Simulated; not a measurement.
# O8TaRb3, r2SCAN: a self-consistent calculation at fixed positions

Program: an electronic-structure code (development build), plane waves with its own PAW datasets. The cell is strained, with displaced atoms. It was generated, and needn't be a real material.

## Input

Lengths are in Å, energies in eV and positions fractional. Keys for the starting density, mixing and convergence are left out.

```yaml
crystal:
  lattice:
    - [-3.574759, 3.457013, 3.988989]
    - [3.626174, -3.543827, 4.109917]
    - [3.637783, 3.606851, -4.064938]
  atoms:
    - { symbol: O, position: [0.318895, 0.336751, 0.263624] }
    - { symbol: O, position: [0.63171, 0.906976, 0.975185] }
    - { symbol: O, position: [0.1077, 0.08857, 0.771149] }
    - { symbol: O, position: [0.924428, 0.642632, 0.983482] }
    - { symbol: Ta, position: [0.012107, 0.003047, 0.996954] }
    - { symbol: Rb, position: [0.47813, 0.507755, 0.013255] }
    - { symbol: O, position: [0.264801, 0.268359, 0.434647] }
    - { symbol: O, position: [0.736443, 0.182666, 0.008076] }
    - { symbol: O, position: [0.826666, 0.840505, 0.554832] }
    - { symbol: O, position: [0.185496, 0.727886, 0.01243] }
    - { symbol: Rb, position: [0.787208, 0.274831, 0.491802] }
    - { symbol: Rb, position: [0.239942, 0.736487, 0.484789] }
kpoints:
  mp_grid: { grid: [4, 4, 4], shift: [0.5, 0.5, 0.0] }
magnetization:
  spin_polarized: false
scf:
  occupations: { method: fermi_dirac }
  lower_state_search: "off"
hamiltonian:
  pseudopotentials: { kind: paw }
  xc: r2scan
basis:
  ecutwfc: 500
```

## Result

- Free energy: -24321.4517 eV per cell, -2026.7876 eV per atom (its zero depends on the PAW datasets)
- Energy extrapolated to zero smearing: -24321.4517 eV per cell
- Valence electrons: 88
- k-points at the start of the run: 32
- Spin: not polarised

Electrons near each atom are the smooth valence density's integral over a sphere (radii in Å: O 0.95, Ta 1.40, Rb 1.40). The spheres may overlap, only waves up to 11 Å⁻¹ are summed, and the values aren't ionic charges.

| Atom | Electrons |
|---|---|
| O 1 | 5.71 |
| O 2 | 5.49 |
| O 3 | 5.56 |
| O 4 | 5.58 |
| Ta 5 | 11.00 |
| Rb 6 | 7.52 |
| O 7 | 5.62 |
| O 8 | 5.46 |
| O 9 | 5.46 |
| O 10 | 5.57 |
| Rb 11 | 7.48 |
| Rb 12 | 7.50 |

Long-wave Fourier components of the smooth valence density, as the integral over the cell of the density times exp(-iG·r), in electrons:

| h k l | d, Å | Re | Im |
|---|---|---|---|
| 0 1 0 | 5.441 | 8.29 | -0.43 |
| 0 1 -1 | 5.380 | 11.9 | -1.39 |
| 1 0 -1 | 5.372 | 9.60 | -2.10 |
| 1 0 0 | 5.266 | 11.9 | -3.80 |
| 0 0 1 | 5.109 | 14.9 | -0.97 |
| 1 -1 0 | 5.019 | 12.1 | 2.29 |
| 1 1 -1 | 4.048 | 1.88 | 0.59 |
| 1 -1 -1 | 3.631 | 2.24 | -0.78 |
| 1 -1 1 | 3.531 | 3.73 | 0.24 |
| 0 2 -1 | 3.189 | 12.9 | -18.2 |
| 1 1 -2 | 3.183 | 13.0 | 14.4 |
| 1 1 0 | 3.163 | 11.2 | 10.5 |
| 2 0 -1 | 3.114 | 13.4 | -16.8 |
| 0 1 1 | 3.020 | -0.56 | 14.4 |

This state isn't known to be the ground state.
